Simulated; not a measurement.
# K2SiF6, a composed functional: a self-consistent calculation at fixed positions

Program: an electronic-structure code (development build), plane waves with its own PAW datasets. The cell is strained, with displaced atoms. It was generated, and needn't be a real material.

## Input

Lengths are in Å, energies in eV and positions fractional. Keys for the starting density, mixing and convergence are left out.

```yaml
crystal:
  lattice:
    - [-0.030755, 4.193952, 4.085212]
    - [4.11453, -0.116754, 4.17121]
    - [3.996628, 4.162048, 0.001149]
  atoms:
    - { symbol: K, position: [0.256917, 0.215101, 0.278909] }
    - { symbol: K, position: [0.786836, 0.72477, 0.749457] }
    - { symbol: Si, position: [0.015976, 0.003428, 0.983096] }
    - { symbol: F, position: [0.794939, 0.227006, 0.216395] }
    - { symbol: F, position: [0.200235, 0.819133, 0.181115] }
    - { symbol: F, position: [0.207244, 0.794943, 0.806618] }
    - { symbol: F, position: [0.762468, 0.229658, 0.80838] }
    - { symbol: F, position: [0.244938, 0.221707, 0.763473] }
    - { symbol: F, position: [0.794418, 0.750198, 0.235818] }
kpoints:
  mp_grid: { grid: [2, 2, 2], shift: [0, 0, 0] }
magnetization:
  spin_polarized: false
scf:
  occupations: { method: fermi_dirac }
hamiltonian:
  pseudopotentials: { kind: paw }
  xc: { preset: r2scan0, exx: 0.304 }
basis:
  ecutwfc: 500
```

## Result

The hybrid ran on the mesh above. Its free energy and density were then corrected to a 4×4×4 mesh, by adding the change that an r2SCAN run showed between the two meshes.

- Free energy: -8590.7948 eV per cell, -954.5328 eV per atom (its zero depends on the PAW datasets)
- Valence electrons: 64
- k-points at the start of the run: 8
- Spin: not polarised

Electrons near each atom are the smooth valence density's integral over a sphere (radii in Å: K 1.40, Si 1.40, F 0.96). The spheres may overlap, only waves up to 11 Å⁻¹ are summed, and the values aren't ionic charges.

| Atom | Electrons |
|---|---|
| K 1 | 7.80 |
| K 2 | 7.80 |
| Si 3 | 6.72 |
| F 4 | 6.77 |
| F 5 | 6.89 |
| F 6 | 6.90 |
| F 7 | 6.77 |
| F 8 | 6.77 |
| F 9 | 6.75 |

Long-wave Fourier components of the smooth valence density, as its integral over the cell times exp(-iG·r), in electrons:

| h k l | d, Å | Re | Im |
|---|---|---|---|
| 0 1 0 | 4.907 | 9.87 | -0.65 |
| 1 0 0 | 4.774 | 11.2 | -0.23 |
| 1 1 1 | 4.729 | 10.3 | -0.54 |
| 0 0 1 | 4.724 | 10.4 | 0.12 |
| 1 0 1 | 4.234 | 3.99 | -1.22 |
| 1 1 0 | 4.126 | 1.75 | -1.82 |
| 0 1 1 | 4.068 | 3.01 | 0.07 |
| 1 -1 0 | 2.987 | 1.89 | -8.89 |
| 0 1 -1 | 2.985 | 2.10 | 3.36 |
| 1 2 1 | 2.928 | 0.99 | 1.32 |
| 2 1 1 | 2.926 | 1.40 | -2.98 |
| 1 1 2 | 2.883 | 3.72 | 0.31 |
| 1 0 -1 | 2.868 | 1.18 | 0.98 |
| 1 -1 1 | 2.583 | -4.95 | -2.35 |

This state isn't known to be the ground state.
